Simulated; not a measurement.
# Sm2Te6, PBE: a self-consistent calculation at fixed positions

Program: an electronic-structure code (development build), plane waves with its own PAW datasets. The cell matches entry 4110943 of the Crystallography Open Database, at 1.047 times its volume per atom.

## Input

Lengths are in Å, energies in eV and positions fractional. Keys for the starting density, mixing and convergence are left out.

```yaml
crystal:
  lattice:
    - [2.20087424, 13.03676379, 0.0]
    - [2.20087424, -13.03676379, 0.0]
    - [0.0, 0.0, -4.41464612]
  atoms:
    - { symbol: Sm, position: [0.16959, 0.83041, 0.75], spin: 5.0 }
    - { symbol: Sm, position: [0.83041, 0.16959, 0.25], spin: -5.0 }
    - { symbol: Te, position: [0.29533, 0.70467, 0.75] }
    - { symbol: Te, position: [0.70467, 0.29533, 0.25] }
    - { symbol: Te, position: [0.429, 0.571, 0.25] }
    - { symbol: Te, position: [0.571, 0.429, 0.75] }
    - { symbol: Te, position: [0.07094, 0.92906, 0.25] }
    - { symbol: Te, position: [0.92906, 0.07094, 0.75] }
kpoints:
  mp_grid: { grid: [4, 4, 4], shift: [0.5, 0.5, 0.0] }
magnetization:
  spin_polarized: true
scf:
  occupations: { method: fermi_dirac }
hamiltonian:
  pseudopotentials: { kind: paw }
  xc: pbe
basis:
  ecutwfc: 420
```

## Result

- Free energy: -58376.1265 eV per cell, -7297.0158 eV per atom (its zero depends on the PAW datasets)
- Energy extrapolated to zero smearing: -58375.8771 eV per cell
- Valence electrons: 128
- k-points at the start of the run: 18
- Spin: collinear
- Total spin moment of the cell: about 0.0 μB

Electrons near each atom are the smooth valence density's integral over a sphere (radii in Å: Sm 1.40, Te 1.40). The spheres may overlap, only waves up to 11 Å⁻¹ are summed, and the values aren't ionic charges. The spin moments are the program's own, from other spheres that don't overlap.

| Atom | Electrons | Spin moment, μB |
|---|---|---|
| Sm 1 | 13.66 | 5.50 |
| Sm 2 | 13.66 | -5.50 |
| Te 3 | 14.16 | 0.08 |
| Te 4 | 14.16 | -0.08 |
| Te 5 | 14.00 | 0.04 |
| Te 6 | 14.00 | -0.04 |
| Te 7 | 14.00 | -0.04 |
| Te 8 | 14.00 | 0.04 |

Long-wave Fourier components of the smooth valence density, as its integral over the cell times exp(-iG·r), in electrons:

| h k l | d, Å | Re | Im |
|---|---|---|---|
| 1 -1 0 | 13.037 | -3.56 | 0.00 |
| 2 -2 0 | 6.518 | -11.9 | 0.00 |
| 3 -3 0 | 4.346 | -16.7 | 0.00 |
| 0 1 0 | 4.340 | 4.23 | 0.00 |
| 1 0 0 | 4.340 | 4.23 | 0.00 |
| 1 -1 1 | 4.181 | 6.10 | 0.00 |
| 1 -1 -1 | 4.181 | -6.10 | 0.00 |
| 1 -2 0 | 3.927 | -4.11 | 0.00 |
| 2 -1 0 | 3.927 | -4.11 | 0.00 |
| 2 -2 1 | 3.655 | 1.52 | 0.00 |
| 2 -2 -1 | 3.655 | -1.52 | 0.00 |
| 2 -3 0 | 3.364 | -9.37 | 0.00 |
| 3 -2 0 | 3.364 | -9.37 | 0.00 |
| 4 -4 0 | 3.259 | -60.7 | 0.00 |

This state isn't known to be the ground state. An open f shell has many self-consistent states, and a run often ends in a higher one.
